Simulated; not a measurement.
# O6Ge2Cu2, PBEsol +U: a self-consistent calculation at fixed positions

Program: an electronic-structure code (development build), plane waves with its own PAW datasets. The cell is strained, with displaced atoms. It was generated, and needn't be a real material.

## Input

Lengths are in Å, energies in eV and positions fractional. Keys for the starting density, mixing and convergence are left out.

```yaml
crystal:
  lattice:
    - [4.803936, 0.001565, -0.025118]
    - [0.002771, 8.550389, 0.028681]
    - [-0.015332, 0.009886, 2.919138]
  atoms:
    - { symbol: O, position: [0.791478, 0.152059, 0.498972] }
    - { symbol: O, position: [0.197965, 0.651779, 0.501113] }
    - { symbol: O, position: [0.308994, 0.999315, 0.016015] }
    - { symbol: O, position: [0.702895, 0.494971, 0.003604] }
    - { symbol: Ge, position: [0.084567, 0.999977, 0.483868] }
    - { symbol: Ge, position: [0.922112, 0.498302, 0.499383] }
    - { symbol: Cu, position: [0.491006, 0.24845, 0.99654] }
    - { symbol: Cu, position: [0.484741, 0.750739, 0.011333] }
    - { symbol: O, position: [0.802948, 0.850332, 0.496059] }
    - { symbol: O, position: [0.190566, 0.340705, 0.499517] }
kpoints:
  mp_grid: { grid: [4, 2, 6], shift: [0.5, 0.5, 0.0] }
magnetization:
  spin_polarized: true
scf:
  occupations: { method: fermi_dirac }
hamiltonian:
  pseudopotentials: { kind: paw }
  xc: pbesol
  hubbard:
    projectors: all-electron-ortho-atomic
    sites:
      - { species: Cu, l: d, u_eff: 1.15 }
      - { species: O, l: p, u_eff: 0.0 }
    v: [{ species: [Cu, O], l: [d, p], v: 0.28, r_cut: 2.597 }]
basis:
  ecutwfc: 420
```

## Result

- Free energy: -25040.9661 eV per cell, -2504.0966 eV per atom (its zero depends on the PAW datasets)
- Energy extrapolated to zero smearing: -25040.8980 eV per cell
- Valence electrons: 102
- k-points at the start of the run: 24
- Spin: collinear
- Total spin moment of the cell: about 1.9 μB

Electrons near each atom are the smooth valence density's integral over a sphere (radii in Å: O 0.95, Ge 1.40, Cu 1.40). The spheres may overlap, only waves up to 11 Å⁻¹ are summed, and the values aren't ionic charges. The spin moments are the program's own, from other spheres that don't overlap.

| Atom | Electrons | Spin moment, μB |
|---|---|---|
| O 1 | 5.48 | 0.34 |
| O 2 | 5.54 | 0.26 |
| O 3 | 5.72 | -0.01 |
| O 4 | 5.72 | 0.00 |
| Ge 5 | 14.08 | -0.01 |
| Ge 6 | 14.18 | 0.00 |
| Cu 7 | 18.24 | 0.37 |
| Cu 8 | 18.20 | 0.33 |
| O 9 | 5.50 | 0.29 |
| O 10 | 5.53 | 0.27 |

Long-wave Fourier components of the smooth valence density, as the integral over the cell of the density times exp(-iG·r), in electrons:

| h k l | d, Å | Re | Im |
|---|---|---|---|
| 0 1 0 | 8.550 | 0.54 | -0.49 |
| 1 0 0 | 4.804 | -9.96 | -2.66 |
| 0 2 0 | 4.275 | -7.45 | 0.33 |
| 1 1 0 | 4.189 | -0.09 | -9.03 |
| 1 -1 0 | 4.187 | -1.97 | -9.09 |
| 1 2 0 | 3.195 | 41.0 | 3.14 |
| 1 -2 0 | 3.192 | 42.0 | 1.74 |
| 0 0 1 | 2.919 | 1.46 | -2.35 |
| 0 3 0 | 2.850 | -0.41 | 0.13 |
| 0 1 1 | 2.768 | 1.36 | -1.20 |
| 0 1 -1 | 2.757 | -1.29 | 1.39 |
| 1 0 -1 | 2.506 | -48.1 | -1.72 |
| 1 0 1 | 2.483 | -49.1 | -1.68 |
| 1 3 0 | 2.452 | 0.91 | -29.0 |

This state isn't known to be the ground state.
